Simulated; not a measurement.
# Ni2B, r2SCAN: a self-consistent calculation at fixed positions

Program: an electronic-structure code (development build), plane waves with its own PAW datasets. The cell is a known structure type with other elements put in, then strained and with its atoms displaced. It was generated, and needn't be a real material.

## Input

Lengths are in Å, energies in eV and positions fractional. Keys for the starting density, mixing and convergence are left out.

```yaml
crystal:
  lattice:
    - [0.020226, 2.792834, 2.549711]
    - [2.709646, 0.010407, 2.55953]
    - [2.740295, 2.833302, -0.020242]
  atoms:
    - { symbol: Ni, position: [0.231919, 0.310834, 0.211575] }
    - { symbol: Ni, position: [0.719672, 0.804483, 0.741661] }
    - { symbol: B, position: [0.022499, 0.983231, 0.02696] }
kpoints:
  mp_grid: { grid: [6, 6, 6], shift: [0.0, 0.0, 0.5] }
magnetization:
  spin_polarized: false
scf:
  occupations: { method: fermi_dirac, width: 0.0193 }
  lower_state_search: "off"
hamiltonian:
  pseudopotentials: { kind: paw }
  xc: r2scan
basis:
  ecutwfc: 500
```

## Result

- Free energy: -11845.9158 eV per cell, -3948.6386 eV per atom (its zero depends on the PAW datasets)
- Energy extrapolated to zero smearing: -11845.9147 eV per cell
- Valence electrons: 39
- k-points at the start of the run: 108
- Spin: not polarised

Electrons near each atom are the smooth valence density's integral over a sphere (radii in Å: Ni 1.38, B 1.15). The spheres may overlap, only waves up to 11 Å⁻¹ are summed, and the values aren't ionic charges.

| Atom | Electrons |
|---|---|
| Ni 1 | 17.54 |
| Ni 2 | 17.52 |
| B 3 | 2.53 |

Long-wave Fourier components of the smooth valence density, as the integral over the cell of the density times exp(-iG·r), in electrons:

| h k l | d, Å | Re | Im |
|---|---|---|---|
| 0 0 1 | 3.140 | 3.98 | 0.14 |
| 1 1 1 | 3.108 | 0.33 | -0.22 |
| 0 1 0 | 3.095 | 0.81 | 0.36 |
| 1 0 0 | 3.081 | 0.26 | -0.37 |
| 1 0 1 | 2.807 | -24.0 | -8.17 |
| 0 1 1 | 2.715 | -24.1 | 5.46 |
| 1 1 0 | 2.565 | -23.4 | 5.18 |
| 1 1 2 | 1.970 | 20.8 | 1.58 |
| 1 -1 0 | 1.934 | 18.0 | 9.94 |
| 0 1 -1 | 1.904 | 17.7 | -9.65 |
| 2 1 1 | 1.883 | 20.1 | 1.67 |
| 1 0 -1 | 1.868 | 19.9 | 0.11 |
| 1 2 1 | 1.861 | 18.2 | -8.15 |
| 1 0 2 | 1.687 | -2.39 | -1.31 |

This state isn't known to be the ground state. Spin polarisation was switched off, and a magnetic state may lie much lower.
